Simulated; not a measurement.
# Al2Ag2Te4, PBE: a self-consistent calculation at fixed positions

Program: an electronic-structure code (development build), plane waves with its own PAW datasets. The cell is strained, with displaced atoms. It was generated, and needn't be a real material.

## Input

Lengths are in Å, energies in eV and positions fractional. Keys for the starting density, mixing and convergence are left out.

```yaml
crystal:
  lattice:
    - [-0.023946, 6.304429, -0.038148]
    - [6.267199, -0.023946, 0.027628]
    - [3.09567, 3.17608, -5.877765]
  atoms:
    - { symbol: Al, position: [0.469101, 0.485102, 0.029992] }
    - { symbol: Al, position: [0.26747, 0.758519, 0.493018] }
    - { symbol: Ag, position: [0.974908, 0.998789, 0.011911] }
    - { symbol: Ag, position: [0.751358, 0.249535, 0.474573] }
    - { symbol: Te, position: [0.343083, 0.39454, 0.76316] }
    - { symbol: Te, position: [0.620173, 0.138892, 0.255693] }
    - { symbol: Te, position: [0.860139, 0.863282, 0.761055] }
    - { symbol: Te, position: [0.109692, 0.619299, 0.244074] }
kpoints:
  mp_grid: { grid: [3, 3, 3], shift: [0.5, 0.5, 0.5] }
magnetization:
  spin_polarized: false
scf:
  occupations: { method: fermi_dirac }
  lower_state_search: "off"
hamiltonian:
  pseudopotentials: { kind: paw }
  xc: pbe
basis:
  ecutwfc: 420
```

## Result

- Free energy: -44177.6704 eV per cell, -5522.2088 eV per atom (its zero depends on the PAW datasets)
- Energy extrapolated to zero smearing: -44177.6703 eV per cell
- Valence electrons: 108
- k-points at the start of the run: 14
- Spin: not polarised

Electrons near each atom are the smooth valence density's integral over a sphere (radii in Å: Al 1.40, Ag 1.40, Te 1.40). The spheres may overlap, only waves up to 11 Å⁻¹ are summed, and the values aren't ionic charges.

| Atom | Electrons |
|---|---|
| Al 1 | 2.11 |
| Al 2 | 2.01 |
| Ag 3 | 18.21 |
| Ag 4 | 18.27 |
| Te 5 | 14.24 |
| Te 6 | 14.37 |
| Te 7 | 14.20 |
| Te 8 | 14.27 |

Long-wave Fourier components of the smooth valence density, as the integral over the cell of the density times exp(-iG·r), in electrons:

| h k l | d, Å | Re | Im |
|---|---|---|---|
| 0 0 1 | 5.872 | 2.24 | -4.34 |
| 1 0 1 | 5.583 | 19.7 | -13.6 |
| 0 1 0 | 5.549 | 12.0 | -14.1 |
| 1 0 0 | 5.527 | 16.4 | 17.0 |
| 0 1 1 | 5.509 | 8.16 | 13.9 |
| 1 -1 0 | 4.461 | -0.69 | 4.69 |
| 1 1 1 | 4.428 | -0.04 | -0.91 |
| 1 -1 1 | 3.578 | 25.7 | 45.8 |
| 1 1 2 | 3.539 | 29.2 | -38.0 |
| 1 1 0 | 3.531 | 26.0 | 44.8 |
| 1 -1 -1 | 3.527 | 36.0 | -40.7 |
| 1 0 2 | 3.344 | 6.73 | 11.5 |
| 0 1 -1 | 3.333 | 16.6 | 14.7 |
| 1 0 -1 | 3.308 | 9.78 | -10.9 |

This state isn't known to be the ground state.
